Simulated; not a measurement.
# Zn2Tb2, PBE: a self-consistent calculation at fixed positions

Program: an electronic-structure code (development build), plane waves with its own PAW datasets. The cell matches entry 1539648 of the Crystallography Open Database, at 0.981 times its volume per atom.

## Input

Lengths are in Å, energies in eV and positions fractional. Keys for the starting density, mixing and convergence are left out.

```yaml
crystal:
  lattice:
    - [3.5437229, 3.5437229, 0.0]
    - [3.5437229, -3.5437229, 0.0]
    - [0.0, 0.0, 3.5437229]
  atoms:
    - { symbol: Zn, position: [0.0, 0.5, 0.5] }
    - { symbol: Zn, position: [0.5, 0.0, 0.5] }
    - { symbol: Tb, position: [0.0, 0.0, 0.0], spin: 6.0 }
    - { symbol: Tb, position: [0.5, 0.5, 0.0], spin: 6.0 }
kpoints:
  mp_grid: { grid: [4, 4, 5], shift: [0.0, 0.0, 0.0] }
magnetization:
  spin_polarized: true
scf:
  occupations: { method: fermi_dirac }
hamiltonian:
  pseudopotentials: { kind: paw }
  xc: pbe
basis:
  ecutwfc: 420
```

## Result

- Free energy: -26526.9700 eV per cell, -6631.7425 eV per atom (its zero depends on the PAW datasets)
- Energy extrapolated to zero smearing: -26526.7615 eV per cell
- Valence electrons: 62
- k-points at the start of the run: 42 (the crystal's symmetry wasn't imposed)
- Spin: collinear
- Total spin moment of the cell: about 12.4 μB

Electrons near each atom are the smooth valence density's integral over a sphere (radii in Å: Zn 1.40, Tb 1.40). The spheres may overlap, only waves up to 11 Å⁻¹ are summed, and the values aren't ionic charges. The spin moments are the program's own, from other spheres that don't overlap.

| Atom | Electrons | Spin moment, μB |
|---|---|---|
| Zn 1 | 11.31 | 0.02 |
| Zn 2 | 11.31 | 0.02 |
| Tb 3 | 16.85 | 5.95 |
| Tb 4 | 16.85 | 5.95 |

Long-wave Fourier components of the smooth valence density, as its integral over the cell times exp(-iG·r), in electrons:

| h k l | d, Å | Re | Im |
|---|---|---|---|
| 0 0 1 | 3.544 | 7.42 | 0.00 |
| 1 1 0 | 3.544 | 7.45 | 0.00 |
| 1 -1 0 | 3.544 | 7.45 | 0.00 |
| 0 2 0 | 2.506 | 34.7 | 0.00 |
| 1 1 1 | 2.506 | 34.7 | 0.00 |
| 1 1 -1 | 2.506 | 34.7 | 0.00 |
| 1 -1 1 | 2.506 | 34.7 | 0.00 |
| 1 -1 -1 | 2.506 | 34.7 | 0.00 |
| 2 0 0 | 2.506 | 34.7 | 0.00 |
| 0 2 1 | 2.046 | 3.05 | 0.00 |
| 0 2 -1 | 2.046 | 3.05 | 0.00 |
| 2 0 1 | 2.046 | 3.05 | 0.00 |
| 2 0 -1 | 2.046 | 3.05 | 0.00 |
| 0 0 2 | 1.772 | 24.2 | 0.00 |

This state isn't known to be the ground state. An open f shell has many self-consistent states, and a run often ends in a higher one.
